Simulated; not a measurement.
# Fe4As2Ga2N2, PBE: a self-consistent calculation at fixed positions

Program: an electronic-structure code (development build), plane waves with its own PAW datasets. The cell is a known structure type with other elements put in, then strained and with its atoms displaced. It was generated, and needn't be a real material.

## Input

Lengths are in Å, energies in eV and positions fractional. Keys for the starting density, mixing and convergence are left out.

```yaml
crystal:
  lattice:
    - [5.957912, 0.053644, -0.037533]
    - [0.031155, 3.452258, 0.020617]
    - [-2.521467, 0.020868, 7.108319]
  atoms:
    - { symbol: Fe, position: [0.794595, 0.249381, 0.039017] }
    - { symbol: Fe, position: [0.20325, 0.748643, 0.959922] }
    - { symbol: Fe, position: [0.802509, 0.260017, 0.617441] }
    - { symbol: Fe, position: [0.189301, 0.749108, 0.386681] }
    - { symbol: As, position: [0.338938, 0.249947, 0.701088] }
    - { symbol: As, position: [0.658117, 0.742847, 0.296553] }
    - { symbol: Ga, position: [0.454221, 0.233527, 0.243854] }
    - { symbol: Ga, position: [0.53494, 0.755155, 0.75217] }
    - { symbol: "N", position: [0.182596, 0.257771, 0.168688] }
    - { symbol: "N", position: [0.819041, 0.752644, 0.827881] }
kpoints:
  mp_grid: { grid: [3, 5, 3], shift: [0.5, 0.5, 0.0] }
magnetization:
  spin_polarized: false
scf:
  occupations: { method: fermi_dirac }
  lower_state_search: "off"
hamiltonian:
  pseudopotentials: { kind: paw }
  xc: pbe
basis:
  ecutwfc: 420
```

## Result

- Free energy: -35950.3237 eV per cell, -3595.0324 eV per atom (its zero depends on the PAW datasets)
- Energy extrapolated to zero smearing: -35949.9268 eV per cell
- Valence electrons: 130
- k-points at the start of the run: 23
- Spin: not polarised

Electrons near each atom are the smooth valence density's integral over a sphere (radii in Å: Fe 1.40, As 1.40, Ga 1.40, N 1.02). The spheres may overlap, only waves up to 11 Å⁻¹ are summed, and the values aren't ionic charges.

| Atom | Electrons |
|---|---|
| Fe 1 | 15.21 |
| Fe 2 | 15.24 |
| Fe 3 | 15.18 |
| Fe 4 | 15.15 |
| As 5 | 14.71 |
| As 6 | 14.64 |
| Ga 7 | 14.26 |
| Ga 8 | 14.09 |
| N 9 | 5.09 |
| N 10 | 4.99 |

Long-wave Fourier components of the smooth valence density, as its integral over the cell times exp(-iG·r), in electrons:

| h k l | d, Å | Re | Im |
|---|---|---|---|
| 0 0 1 | 7.092 | 3.53 | 0.38 |
| 1 0 0 | 5.602 | -14.4 | -0.60 |
| 1 0 -1 | 5.375 | 8.49 | 0.34 |
| 1 0 1 | 3.810 | 2.42 | -0.08 |
| 1 0 -2 | 3.601 | 16.8 | -1.20 |
| 0 0 2 | 3.546 | -17.3 | -0.80 |
| 0 1 0 | 3.452 | -0.20 | 0.06 |
| 0 1 1 | 3.119 | 5.49 | -0.88 |
| 0 1 -1 | 3.089 | -4.14 | 0.11 |
| 2 0 -1 | 2.974 | 15.0 | 0.94 |
| 1 1 0 | 2.967 | 14.3 | -0.48 |
| 1 1 -1 | 2.919 | -1.06 | -0.58 |
| 1 -1 0 | 2.911 | -16.8 | -1.23 |
| 1 -1 -1 | 2.890 | 1.38 | 1.53 |

This state isn't known to be the ground state.
